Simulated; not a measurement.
# Ga10Cu6, revPBE: a self-consistent calculation at fixed positions

Program: an electronic-structure code (development build), plane waves with its own PAW datasets. The cell is a known structure type with other elements put in, then strained and with its atoms displaced. It was generated, and needn't be a real material.

## Input

Lengths are in Å, energies in eV and positions fractional. Keys for the starting density, mixing and convergence are left out.

```yaml
crystal:
  lattice:
    - [-0.064317, -0.122402, 4.901615]
    - [5.165925, -5.429852, 2.511628]
    - [4.955067, 5.154678, -2.646317]
  atoms:
    - { symbol: Ga, position: [0.746218, 0.507352, 0.491596] }
    - { symbol: Ga, position: [0.261178, 0.503604, 0.497463] }
    - { symbol: Ga, position: [0.233485, 0.86495, 0.31009] }
    - { symbol: Ga, position: [0.103071, 0.679603, 0.858174] }
    - { symbol: Ga, position: [0.761262, 0.160187, 0.697404] }
    - { symbol: Ga, position: [0.904023, 0.310608, 0.131307] }
    - { symbol: Ga, position: [0.277896, 0.306007, 0.886121] }
    - { symbol: Ga, position: [0.439475, 0.854321, 0.699286] }
    - { symbol: Ga, position: [0.71562, 0.694223, 0.14133] }
    - { symbol: Ga, position: [0.598488, 0.125332, 0.295694] }
    - { symbol: Cu, position: [0.641081, 0.494407, 0.813662] }
    - { symbol: Cu, position: [0.112495, 0.196882, 0.489893] }
    - { symbol: Cu, position: [0.368487, 0.490655, 0.19749] }
    - { symbol: Cu, position: [0.825474, 0.811275, 0.491421] }
    - { symbol: Cu, position: [0.262371, 0.989193, 0.990763] }
    - { symbol: Cu, position: [0.731257, 0.020216, 0.99607] }
kpoints:
  mp_grid: { grid: [4, 3, 3], shift: [0.0, 0.0, 0.0] }
magnetization:
  spin_polarized: false
scf:
  occupations: { method: fermi_dirac, width: 0.0796 }
  lower_state_search: "off"
hamiltonian:
  pseudopotentials: { kind: paw }
  xc: revpbe
basis:
  ecutwfc: 420
```

## Result

- Free energy: -77641.7883 eV per cell, -4852.6118 eV per atom (its zero depends on the PAW datasets)
- Energy extrapolated to zero smearing: -77641.7145 eV per cell
- Valence electrons: 244
- k-points at the start of the run: 19
- Spin: not polarised

Electrons near each atom are the smooth valence density's integral over a sphere (radii in Å: Ga 1.40, Cu 1.40). The spheres may overlap, only waves up to 11 Å⁻¹ are summed, and the values aren't ionic charges.

| Atom | Electrons |
|---|---|
| Ga 1 | 12.25 |
| Ga 2 | 12.20 |
| Ga 3 | 11.85 |
| Ga 4 | 11.85 |
| Ga 5 | 11.85 |
| Ga 6 | 11.92 |
| Ga 7 | 11.93 |
| Ga 8 | 11.88 |
| Ga 9 | 11.85 |
| Ga 10 | 11.95 |
| Cu 11 | 18.54 |
| Cu 12 | 18.41 |
| Cu 13 | 18.58 |
| Cu 14 | 18.48 |
| Cu 15 | 18.61 |
| Cu 16 | 18.65 |

Long-wave Fourier components of the smooth valence density, as its integral over the cell times exp(-iG·r), in electrons:

| h k l | d, Å | Re | Im |
|---|---|---|---|
| 0 1 0 | 7.468 | 0.81 | -2.68 |
| 0 0 1 | 7.072 | 5.72 | -2.73 |
| 0 1 -1 | 5.220 | 12.3 | -3.97 |
| 0 1 1 | 5.054 | 11.7 | -5.22 |
| 1 1 -1 | 4.521 | 0.15 | 1.34 |
| 1 0 -1 | 4.456 | -8.66 | -3.36 |
| 1 1 0 | 4.358 | 5.05 | -3.77 |
| 1 0 0 | 4.349 | -9.39 | 6.40 |
| 0 2 0 | 3.734 | 21.6 | 0.71 |
| 0 0 2 | 3.536 | 23.8 | 9.35 |
| 1 2 -1 | 3.464 | 20.5 | 7.47 |
| 1 1 -2 | 3.427 | -23.9 | -3.35 |
| 1 -1 -1 | 3.377 | -24.6 | -1.23 |
| 1 0 -2 | 3.374 | 18.2 | -3.21 |

This state isn't known to be the ground state.
